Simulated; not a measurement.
# SiRh, LDA with spin-orbit coupling: a self-consistent calculation at fixed positions

Program: an electronic-structure code (development build), plane waves with its own PAW datasets. The cell is a known structure type with other elements put in, then strained and with its atoms displaced. It was generated, and needn't be a real material.

## Input

Lengths are in Å, energies in eV and positions fractional. Keys for the starting density, mixing and convergence are left out.

```yaml
crystal:
  lattice:
    - [2.954899, -0.007976, 0.008495]
    - [-0.007976, 2.942992, -0.006888]
    - [0.008495, -0.006888, 2.930409]
  atoms:
    - { symbol: Si, position: [0.989379, 0.045023, 0.048738] }
    - { symbol: Rh, position: [0.474595, 0.490034, 0.489657] }
kpoints:
  mp_grid: { grid: [6, 6, 6], shift: [0.0, 0.5, 0.0] }
magnetization:
  noncollinear: true
  spin_orbit: true
scf:
  occupations: { method: fermi_dirac }
hamiltonian:
  pseudopotentials: { kind: paw_fr }
  xc: lda
basis:
  ecutwfc: 420
```

## Result

- Free energy: -6890.1610 eV per cell, -3445.0805 eV per atom (its zero depends on the PAW datasets)
- Energy extrapolated to zero smearing: -6890.1316 eV per cell
- Valence electrons: 21
- k-points at the start of the run: 108
- Spin: spinor wavefunctions, with every site's spin moment under 0.01 μB

Electrons near each atom are the smooth valence density's integral over a sphere (radii in Å: Si 1.40, Rh 1.40). The spheres may overlap, only waves up to 11 Å⁻¹ are summed, and the values aren't ionic charges.

| Atom | Electrons |
|---|---|
| Si 1 | 3.85 |
| Rh 2 | 16.73 |

Long-wave Fourier components of the smooth valence density, as its integral over the cell times exp(-iG·r), in electrons:

| h k l | d, Å | Re | Im |
|---|---|---|---|
| 1 0 0 | 2.955 | -9.46 | -1.63 |
| 0 1 0 | 2.943 | -9.59 | -0.99 |
| 0 0 1 | 2.930 | -9.57 | -1.04 |
| 1 -1 0 | 2.091 | 7.16 | 0.72 |
| 1 0 1 | 2.087 | 6.98 | 1.55 |
| 0 1 -1 | 2.081 | 7.16 | -0.01 |
| 1 1 0 | 2.080 | 6.94 | 1.53 |
| 1 0 -1 | 2.075 | 7.06 | 0.69 |
| 0 1 1 | 2.072 | 7.00 | 0.85 |
| 1 -1 1 | 1.708 | -5.10 | -0.82 |
| 1 1 1 | 1.696 | -4.89 | -1.33 |
| 1 -1 -1 | 1.696 | -5.07 | -0.25 |
| 1 1 -1 | 1.695 | -5.04 | -0.79 |
| 2 0 0 | 1.477 | 3.24 | 1.10 |

This state isn't known to be the ground state.
